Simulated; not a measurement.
# Se4Rh2Ir, PBE: a self-consistent calculation at fixed positions

Program: an electronic-structure code (development build), plane waves with its own PAW datasets. The cell is a known structure type with other elements put in, then strained and with its atoms displaced. It was generated, and needn't be a real material.

## Input

Lengths are in Å, energies in eV and positions fractional. Keys for the starting density, mixing and convergence are left out.

```yaml
crystal:
  lattice:
    - [0.065022, 3.671747, 0.046052]
    - [6.151727, -1.726128, 0.003498]
    - [2.97248, -0.016593, -5.592801]
  atoms:
    - { symbol: Se, position: [0.08739, 0.256195, 0.541017] }
    - { symbol: Se, position: [0.924976, 0.762915, 0.465873] }
    - { symbol: Se, position: [0.6296, 0.255964, 0.995115] }
    - { symbol: Se, position: [0.363454, 0.723153, 0.975089] }
    - { symbol: Rh, position: [0.682456, 0.455012, 0.297287] }
    - { symbol: Rh, position: [0.225973, 0.503432, 0.716836] }
    - { symbol: Ir, position: [0.041867, 0.998905, 0.010892] }
kpoints:
  mp_grid: { grid: [5, 4, 3], shift: [0.5, 0.0, 0.5] }
magnetization:
  spin_polarized: false
scf:
  occupations: { method: fermi_dirac }
  lower_state_search: "off"
hamiltonian:
  pseudopotentials: { kind: paw }
  xc: pbe
basis:
  ecutwfc: 420
```

## Result

- Free energy: -46618.0182 eV per cell, -6659.7169 eV per atom (its zero depends on the PAW datasets)
- Energy extrapolated to zero smearing: -46617.9511 eV per cell
- Valence electrons: 115
- k-points at the start of the run: 31
- Spin: not polarised

Electrons near each atom are the smooth valence density's integral over a sphere (radii in Å: Se 1.40, Rh 1.40, Ir 1.40). The spheres may overlap, only waves up to 11 Å⁻¹ are summed, and the values aren't ionic charges.

| Atom | Electrons |
|---|---|
| Se 1 | 15.44 |
| Se 2 | 15.21 |
| Se 3 | 15.39 |
| Se 4 | 15.18 |
| Rh 5 | 16.44 |
| Rh 6 | 16.73 |
| Ir 7 | 16.19 |

Long-wave Fourier components of the smooth valence density, as its integral over the cell times exp(-iG·r), in electrons:

| h k l | d, Å | Re | Im |
|---|---|---|---|
| 0 0 1 | 5.604 | 7.57 | 2.53 |
| 0 1 0 | 5.470 | -16.6 | -3.86 |
| 0 1 1 | 5.355 | 18.4 | -1.82 |
| 1 0 0 | 3.525 | 12.6 | -5.08 |
| 1 -1 0 | 3.434 | 6.58 | -2.09 |
| 0 1 -1 | 3.233 | 12.8 | 2.61 |
| 1 -1 -1 | 3.178 | 11.3 | 3.90 |
| 1 0 1 | 3.170 | 1.17 | 1.33 |
| 0 1 2 | 3.162 | 16.6 | -0.74 |
| 0 2 1 | 3.090 | 12.0 | -8.11 |
| 1 0 -1 | 2.827 | -43.5 | -6.62 |
| 0 0 2 | 2.802 | 30.2 | 3.29 |
| 1 1 1 | 2.755 | 20.6 | -8.82 |
| 0 2 0 | 2.735 | -12.6 | 4.84 |

This state isn't known to be the ground state.
